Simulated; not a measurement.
# Y6Ga6Mg6, PBE: a self-consistent calculation at fixed positions

Program: an electronic-structure code (development build), plane waves with its own PAW datasets. The cell is a crystal's, with a point defect. It was generated, and needn't be a real material.

## Input

Lengths are in Å, energies in eV and positions fractional. Keys for the starting density, mixing and convergence are left out.

```yaml
crystal:
  lattice:
    - [3.696575, 6.380381, 0.238587]
    - [-3.732596, 6.401178, 0.170867]
    - [0.082366, 0.287527, 8.658685]
  atoms:
    - { symbol: "Y", position: [0.571641, 0.413477, 0.248758] }
    - { symbol: "Y", position: [0.584269, 0.40569, 0.765859] }
    - { symbol: "Y", position: [0.43341, 0.994988, 0.239868] }
    - { symbol: Ga, position: [0.442313, 0.004693, 0.740867] }
    - { symbol: "Y", position: [0.998598, 0.576275, 0.259765] }
    - { symbol: "Y", position: [0.008183, 0.566854, 0.729321] }
    - { symbol: Ga, position: [0.28938, 0.36432, 0.009669] }
    - { symbol: Ga, position: [0.348348, 0.330753, 0.51028] }
    - { symbol: Ga, position: [0.67646, 0.649115, 0.999504] }
    - { symbol: Ga, position: [0.661188, 0.674682, 0.509239] }
    - { symbol: Ga, position: [0.031032, 0.977995, 0.25621] }
    - { symbol: "Y", position: [0.986726, 0.023684, 0.752827] }
    - { symbol: Mg, position: [0.26608, 0.749446, 0.996393] }
    - { symbol: Mg, position: [0.232183, 0.738468, 0.510045] }
    - { symbol: Mg, position: [0.744677, 0.005789, 0.996084] }
    - { symbol: Mg, position: [0.787884, 0.995748, 0.507379] }
    - { symbol: Mg, position: [0.994937, 0.251391, 0.017821] }
    - { symbol: Mg, position: [0.055698, 0.238719, 0.499987] }
kpoints:
  mp_grid: { grid: [3, 3, 2], shift: [0.5, 0.0, 0.5] }
magnetization:
  spin_polarized: false
scf:
  occupations: { method: fermi_dirac, width: 0.0179 }
  lower_state_search: "off"
hamiltonian:
  pseudopotentials: { kind: paw }
  xc: pbe
basis:
  ecutwfc: 420
```

## Result

- Free energy: -57335.0880 eV per cell, -3185.2827 eV per atom (its zero depends on the PAW datasets)
- Energy extrapolated to zero smearing: -57335.0803 eV per cell
- Valence electrons: 204
- k-points at the start of the run: 9
- Spin: not polarised

Electrons near each atom are the smooth valence density's integral over a sphere (radii in Å: Y 1.40, Ga 1.40, Mg 1.40). The spheres may overlap, only waves up to 11 Å⁻¹ are summed, and the values aren't ionic charges.

| Atom | Electrons |
|---|---|
| Y 1 | 8.81 |
| Y 2 | 8.93 |
| Y 3 | 8.85 |
| Ga 4 | 11.67 |
| Y 5 | 8.87 |
| Y 6 | 8.91 |
| Ga 7 | 12.08 |
| Ga 8 | 12.15 |
| Ga 9 | 12.05 |
| Ga 10 | 11.97 |
| Ga 11 | 12.03 |
| Y 12 | 9.21 |
| Mg 13 | 9.02 |
| Mg 14 | 9.11 |
| Mg 15 | 9.04 |
| Mg 16 | 9.07 |
| Mg 17 | 9.09 |
| Mg 18 | 9.11 |

Long-wave Fourier components of the smooth valence density, as its integral over the cell times exp(-iG·r), in electrons:

| h k l | d, Å | Re | Im |
|---|---|---|---|
| 0 0 1 | 8.644 | -1.24 | 1.22 |
| 0 1 0 | 6.438 | 1.91 | -0.92 |
| 1 0 0 | 6.402 | 1.66 | -4.74 |
| 1 1 0 | 6.380 | -2.32 | 1.27 |
| 1 1 1 | 5.301 | 1.22 | -10.2 |
| 1 0 1 | 5.269 | -4.36 | -4.15 |
| 0 1 1 | 5.205 | -1.38 | -0.85 |
| 0 1 -1 | 5.123 | -5.31 | -1.73 |
| 1 0 -1 | 5.028 | 1.29 | 10.0 |
| 1 1 -1 | 4.980 | 2.91 | 1.39 |
| 0 0 2 | 4.322 | 26.8 | -7.47 |
| 1 -1 0 | 3.714 | 23.3 | 8.47 |
| 1 2 0 | 3.702 | 24.2 | 6.64 |
| 1 1 2 | 3.692 | -7.88 | 6.80 |

This state isn't known to be the ground state.
